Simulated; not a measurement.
# Sc6Si6Co4, a composed functional: a self-consistent calculation at fixed positions

Program: an electronic-structure code (development build), plane waves with its own PAW datasets. The cell is a known structure type with other elements put in, at an estimated volume. It was generated, and needn't be a real material.

## Input

Lengths are in Å, energies in eV and positions fractional. Keys for the starting density, mixing and convergence are left out.

```yaml
crystal:
  lattice:
    - [3.959238, 0.0, 0.0]
    - [1.979619, -4.820406, 0.0]
    - [0.0, 0.0, -12.857328]
  atoms:
    - { symbol: Sc, position: [0.141, 0.718, 0.75] }
    - { symbol: Sc, position: [0.859, 0.282, 0.25] }
    - { symbol: Si, position: [0.85, 0.3, 0.75] }
    - { symbol: Si, position: [0.15, 0.7, 0.25] }
    - { symbol: Si, position: [0.1203, 0.7594, 0.9596] }
    - { symbol: Si, position: [0.8797, 0.2406, 0.4596] }
    - { symbol: Si, position: [0.8797, 0.2406, 0.0404] }
    - { symbol: Si, position: [0.1203, 0.7594, 0.5404] }
    - { symbol: Sc, position: [0.417, 0.166, 0.8895] }
    - { symbol: Sc, position: [0.583, 0.834, 0.3895] }
    - { symbol: Sc, position: [0.583, 0.834, 0.1105] }
    - { symbol: Sc, position: [0.417, 0.166, 0.6105] }
    - { symbol: Co, position: [0.7099, 0.5802, 0.9055] }
    - { symbol: Co, position: [0.2901, 0.4198, 0.4055] }
    - { symbol: Co, position: [0.2901, 0.4198, 0.0945] }
    - { symbol: Co, position: [0.7099, 0.5802, 0.5945] }
kpoints:
  mp_grid: { grid: [5, 4, 2], shift: [0.5, 0.0, 0.0] }
magnetization:
  spin_polarized: false
scf:
  occupations: { method: fermi_dirac }
  lower_state_search: "off"
hamiltonian:
  pseudopotentials: { kind: paw }
  xc: { exchange: r2scan, correlation: pbe }
basis:
  ecutwfc: 500
```

## Result

- Free energy: -37213.9224 eV per cell, -2325.8701 eV per atom (its zero depends on the PAW datasets)
- Energy extrapolated to zero smearing: -37213.7768 eV per cell
- Valence electrons: 158
- k-points at the start of the run: 22
- Spin: not polarised

Electrons near each atom are the smooth valence density's integral over a sphere (radii in Å: Sc 1.40, Si 1.40, Co 1.39). The spheres may overlap, only waves up to 11 Å⁻¹ are summed, and the values aren't ionic charges.

| Atom | Electrons |
|---|---|
| Sc 1 | 9.56 |
| Sc 2 | 9.56 |
| Si 3 | 3.65 |
| Si 4 | 3.65 |
| Si 5 | 3.80 |
| Si 6 | 3.80 |
| Si 7 | 3.80 |
| Si 8 | 3.80 |
| Sc 9 | 9.58 |
| Sc 10 | 9.58 |
| Sc 11 | 9.58 |
| Sc 12 | 9.58 |
| Co 13 | 17.14 |
| Co 14 | 17.14 |
| Co 15 | 17.14 |
| Co 16 | 17.14 |

Long-wave Fourier components of the smooth valence density, as its integral over the cell times exp(-iG·r), in electrons:

| h k l | d, Å | Re | Im |
|---|---|---|---|
| 0 0 2 | 6.429 | 16.1 | 0.00 |
| 0 1 0 | 4.820 | -39.9 | 0.00 |
| 0 1 1 | 4.514 | -11.8 | 0.00 |
| 0 1 -1 | 4.514 | 11.8 | 0.00 |
| 0 1 2 | 3.857 | -11.0 | 0.00 |
| 0 1 -2 | 3.857 | -11.0 | 0.00 |
| 1 0 0 | 3.662 | -22.9 | 0.00 |
| 1 1 0 | 3.662 | -22.9 | 0.00 |
| 1 0 1 | 3.522 | -10.9 | 0.00 |
| 1 0 -1 | 3.522 | 10.9 | 0.00 |
| 1 1 1 | 3.522 | 10.9 | 0.00 |
| 1 1 -1 | 3.522 | -10.9 | 0.00 |
| 0 0 4 | 3.214 | -44.0 | 0.00 |
| 0 1 3 | 3.203 | 1.99 | 0.00 |

This state isn't known to be the ground state.
